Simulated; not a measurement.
# Te4O8, r2SCAN: a self-consistent calculation at fixed positions

Program: an electronic-structure code (development build), plane waves with its own PAW datasets. The cell matches entry 8104228 of the Crystallography Open Database, at 1.037 times its volume per atom.

## Input

Lengths are in Å, energies in eV and positions fractional. Keys for the starting density, mixing and convergence are left out.

```yaml
crystal:
  lattice:
    - [4.853811, 0.0, 0.0]
    - [0.0, 4.853811, 0.0]
    - [0.0, 0.0, 7.717923]
  atoms:
    - { symbol: Te, position: [0.02, 0.02, 0.0] }
    - { symbol: Te, position: [0.48, 0.52, 0.25] }
    - { symbol: Te, position: [0.98, 0.98, 0.5] }
    - { symbol: Te, position: [0.52, 0.48, 0.75] }
    - { symbol: O, position: [0.142, 0.268, 0.182] }
    - { symbol: O, position: [0.232, 0.642, 0.432] }
    - { symbol: O, position: [0.858, 0.732, 0.682] }
    - { symbol: O, position: [0.768, 0.358, 0.932] }
    - { symbol: O, position: [0.642, 0.232, 0.568] }
    - { symbol: O, position: [0.732, 0.858, 0.318] }
    - { symbol: O, position: [0.358, 0.768, 0.068] }
    - { symbol: O, position: [0.268, 0.142, 0.818] }
kpoints:
  mp_grid: { grid: [4, 4, 3], shift: [0.5, 0.5, 0.0] }
magnetization:
  spin_polarized: false
scf:
  occupations: { method: fermi_dirac }
  lower_state_search: "off"
hamiltonian:
  pseudopotentials: { kind: paw }
  xc: r2scan
basis:
  ecutwfc: 500
```

## Result

- Free energy: -32519.4476 eV per cell, -2709.9540 eV per atom (its zero depends on the PAW datasets)
- Energy extrapolated to zero smearing: -32519.4476 eV per cell
- Valence electrons: 112
- k-points at the start of the run: 6
- Spin: not polarised

Electrons near each atom are the smooth valence density's integral over a sphere (radii in Å: Te 1.40, O 0.95). The spheres may overlap, only waves up to 11 Å⁻¹ are summed, and the values aren't ionic charges.

| Atom | Electrons |
|---|---|
| Te 1 | 14.26 |
| Te 2 | 14.26 |
| Te 3 | 14.26 |
| Te 4 | 14.26 |
| O 5 | 5.74 |
| O 6 | 5.74 |
| O 7 | 5.74 |
| O 8 | 5.74 |
| O 9 | 5.74 |
| O 10 | 5.74 |
| O 11 | 5.74 |
| O 12 | 5.74 |

Long-wave Fourier components of the smooth valence density, as its integral over the cell times exp(-iG·r), in electrons:

| h k l | d, Å | Re | Im |
|---|---|---|---|
| 0 1 1 | 4.109 | 8.34 | -8.34 |
| 0 1 -1 | 4.109 | -8.34 | -8.34 |
| 1 0 1 | 4.109 | -8.34 | -8.34 |
| 1 0 -1 | 4.109 | 8.34 | -8.34 |
| 1 1 0 | 3.432 | 37.0 | 0.00 |
| 1 -1 0 | 3.432 | 37.0 | 0.00 |
| 1 1 1 | 3.136 | 0.00 | -20.5 |
| 1 1 -1 | 3.136 | 0.00 | -20.5 |
| 1 -1 1 | 3.136 | 20.5 | 0.00 |
| 1 -1 -1 | 3.136 | -20.5 | 0.00 |
| 0 1 2 | 3.021 | 30.5 | 0.00 |
| 0 1 -2 | 3.021 | 30.5 | 0.00 |
| 1 0 2 | 3.021 | 30.5 | 0.00 |
| 1 0 -2 | 3.021 | 30.5 | 0.00 |

This state isn't known to be the ground state.
